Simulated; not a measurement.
# Li16F16, a composed functional: a self-consistent calculation at fixed positions

Program: an electronic-structure code (development build), plane waves with its own PAW datasets. The cell is disordered. It was generated, and needn't be a real material.

## Input

Lengths are in Å, energies in eV and positions fractional. Keys for the starting density, mixing and convergence are left out.

```yaml
crystal:
  lattice:
    - [7.172355, -0.477333, 0.630537]
    - [0.354221, 6.584636, -1.358527]
    - [1.987663, 0.168138, 6.325291]
  atoms:
    - { symbol: Li, position: [0.608543, 0.616259, 0.969916] }
    - { symbol: Li, position: [0.270588, 0.515028, 0.174507] }
    - { symbol: Li, position: [0.014371, 0.460576, 0.019493] }
    - { symbol: Li, position: [0.750476, 0.279418, 0.930048] }
    - { symbol: Li, position: [0.269601, 0.562652, 0.684518] }
    - { symbol: Li, position: [0.545843, 0.08953, 0.420219] }
    - { symbol: Li, position: [0.05134, 0.025721, 0.770265] }
    - { symbol: Li, position: [0.689202, 0.417375, 0.31812] }
    - { symbol: Li, position: [0.235436, 0.238749, 0.415181] }
    - { symbol: Li, position: [0.189615, 0.164419, 0.049941] }
    - { symbol: Li, position: [0.496233, 0.960433, 0.854491] }
    - { symbol: Li, position: [0.469562, 0.3201, 0.775801] }
    - { symbol: Li, position: [0.173126, 0.794774, 0.031304] }
    - { symbol: Li, position: [0.83461, 0.206265, 0.517389] }
    - { symbol: Li, position: [0.286931, 0.814845, 0.435979] }
    - { symbol: Li, position: [0.842401, 0.751234, 0.32199] }
    - { symbol: F, position: [0.883744, 0.521969, 0.456698] }
    - { symbol: F, position: [0.750688, 0.814925, 0.647271] }
    - { symbol: F, position: [0.503667, 0.106577, 0.139892] }
    - { symbol: F, position: [0.829641, 0.027855, 0.136063] }
    - { symbol: F, position: [0.498439, 0.879196, 0.153831] }
    - { symbol: F, position: [0.969847, 0.58759, 0.76584] }
    - { symbol: F, position: [0.913553, 0.724176, 0.992767] }
    - { symbol: F, position: [0.410027, 0.480012, 0.366901] }
    - { symbol: F, position: [0.031578, 0.359794, 0.307073] }
    - { symbol: F, position: [0.711112, 0.834157, 0.133522] }
    - { symbol: F, position: [0.298643, 0.983156, 0.201841] }
    - { symbol: F, position: [0.480818, 0.791921, 0.584735] }
    - { symbol: F, position: [0.787398, 0.022901, 0.737424] }
    - { symbol: F, position: [0.979198, 0.006602, 0.249673] }
    - { symbol: F, position: [0.718236, 0.479392, 0.664503] }
    - { symbol: F, position: [0.030183, 0.34956, 0.712865] }
kpoints:
  mp_grid: { grid: [3, 3, 3], shift: [0.0, 0.0, 0.5] }
magnetization:
  spin_polarized: false
scf:
  occupations: { method: fermi_dirac }
  lower_state_search: "off"
hamiltonian:
  pseudopotentials: { kind: paw }
  xc: { exchange: r2scan, correlation: pbesol }
basis:
  ecutwfc: 500
```

## Result

- Free energy: -16239.3988 eV per cell, -507.4812 eV per atom (its zero depends on the PAW datasets)
- Energy extrapolated to zero smearing: -16239.2618 eV per cell
- Valence electrons: 160
- k-points at the start of the run: 14
- Spin: not polarised

Electrons near each atom are the smooth valence density's integral over a sphere (radii in Å: Li 1.40, F 0.96). The spheres may overlap, only waves up to 11 Å⁻¹ are summed, and the values aren't ionic charges.

| Atom | Electrons |
|---|---|
| Li 1 | 3.22 |
| Li 2 | 3.22 |
| Li 3 | 3.20 |
| Li 4 | 3.02 |
| Li 5 | 3.13 |
| Li 6 | 2.88 |
| Li 7 | 2.73 |
| Li 8 | 2.91 |
| Li 9 | 3.26 |
| Li 10 | 3.25 |
| Li 11 | 3.39 |
| Li 12 | 2.95 |
| Li 13 | 3.23 |
| Li 14 | 3.44 |
| Li 15 | 2.98 |
| Li 16 | 3.57 |
| F 17 | 6.97 |
| F 18 | 6.84 |
| F 19 | 6.98 |
| F 20 | 6.93 |
| F 21 | 7.06 |
| F 22 | 6.89 |
| F 23 | 6.93 |
| F 24 | 6.77 |
| F 25 | 6.92 |
| F 26 | 7.01 |
| F 27 | 6.98 |
| F 28 | 6.74 |
| F 29 | 6.88 |
| F 30 | 6.88 |
| F 31 | 6.86 |
| F 32 | 6.83 |

Long-wave Fourier components of the smooth valence density, as its integral over the cell times exp(-iG·r), in electrons:

| h k l | d, Å | Re | Im |
|---|---|---|---|
| 1 0 0 | 6.673 | 9.43 | 23.9 |
| 0 1 0 | 6.652 | 7.51 | 10.9 |
| 0 0 1 | 6.065 | 0.93 | -12.3 |
| 1 0 1 | 5.690 | -12.9 | 9.07 |
| 0 1 -1 | 4.865 | 24.4 | 25.2 |
| 1 1 0 | 4.784 | -25.7 | -4.09 |
| 1 -1 0 | 4.641 | -3.70 | 12.4 |
| 1 -1 1 | 4.597 | 1.24 | -10.4 |
| 0 1 1 | 4.177 | 17.0 | -13.9 |
| 1 1 1 | 4.094 | -5.22 | 12.4 |
| 1 0 -1 | 3.824 | 15.6 | -8.51 |
| 2 0 1 | 3.546 | 10.4 | -12.3 |
| 1 1 -1 | 3.490 | -4.10 | 15.1 |
| 2 0 0 | 3.336 | 9.76 | 19.6 |

This state isn't known to be the ground state.
